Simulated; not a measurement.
# Dy2Mg4C4, a composed functional: a self-consistent calculation at fixed positions

Program: an electronic-structure code (development build), plane waves with its own PAW datasets. The cell is a known structure type with other elements put in, at an estimated volume. It was generated, and needn't be a real material.

## Input

Lengths are in Å, energies in eV and positions fractional. Keys for the starting density, mixing and convergence are left out.

```yaml
crystal:
  lattice:
    - [5.872249, 0.0, 0.0]
    - [0.0, 5.872249, 0.0]
    - [0.0, 0.0, 3.909045]
  atoms:
    - { symbol: Dy, position: [0.0, 0.0, 0.0] }
    - { symbol: Dy, position: [0.5, 0.5, 0.0] }
    - { symbol: Mg, position: [0.3633, 0.8633, 0.5] }
    - { symbol: Mg, position: [0.1367, 0.3633, 0.5] }
    - { symbol: Mg, position: [0.6367, 0.1367, 0.5] }
    - { symbol: Mg, position: [0.8633, 0.6367, 0.5] }
    - { symbol: C, position: [0.1636, 0.6636, 0.5] }
    - { symbol: C, position: [0.3364, 0.1636, 0.5] }
    - { symbol: C, position: [0.8364, 0.3364, 0.5] }
    - { symbol: C, position: [0.6636, 0.8364, 0.5] }
kpoints:
  mp_grid: { grid: [3, 3, 5], shift: [0.0, 0.0, 0.0] }
magnetization:
  spin_polarized: false
scf:
  occupations: { method: tetrahedron }
  lower_state_search: "off"
hamiltonian:
  pseudopotentials: { kind: paw }
  xc: { exchange: { rpw86: 0.26, slater: 0.74 }, correlation: lda }
basis:
  ecutwfc: 420
```

## Result

- Free energy: -29580.1781 eV per cell, -2958.0178 eV per atom (its zero depends on the PAW datasets)
- Valence electrons: 96
- k-points at the start of the run: 9
- Spin: not polarised

Electrons near each atom are the smooth valence density's integral over a sphere (radii in Å: Dy 1.40, Mg 1.40, C 1.06). The spheres may overlap, only waves up to 11 Å⁻¹ are summed, and the values aren't ionic charges.

| Atom | Electrons |
|---|---|
| Dy 1 | 17.89 |
| Dy 2 | 17.89 |
| Mg 3 | 11.25 |
| Mg 4 | 11.25 |
| Mg 5 | 11.25 |
| Mg 6 | 11.25 |
| C 7 | 4.05 |
| C 8 | 4.05 |
| C 9 | 4.05 |
| C 10 | 4.05 |

Long-wave Fourier components of the smooth valence density, as its integral over the cell times exp(-iG·r), in electrons:

| h k l | d, Å | Re | Im |
|---|---|---|---|
| 1 1 0 | 4.152 | 13.3 | 0.00 |
| 1 -1 0 | 4.152 | 13.3 | 0.00 |
| 0 0 1 | 3.909 | -15.0 | 0.00 |
| 0 2 0 | 2.936 | 16.3 | 0.00 |
| 2 0 0 | 2.936 | 16.3 | 0.00 |
| 1 1 1 | 2.846 | 38.9 | 0.00 |
| 1 1 -1 | 2.846 | 38.9 | 0.00 |
| 1 -1 1 | 2.846 | 38.9 | 0.00 |
| 1 -1 -1 | 2.846 | 38.9 | 0.00 |
| 1 2 0 | 2.626 | 13.2 | 0.00 |
| 1 -2 0 | 2.626 | -13.2 | 0.00 |
| 2 1 0 | 2.626 | -13.2 | 0.00 |
| 2 -1 0 | 2.626 | 13.2 | 0.00 |
| 0 2 1 | 2.348 | 27.7 | 0.00 |

This state isn't known to be the ground state.
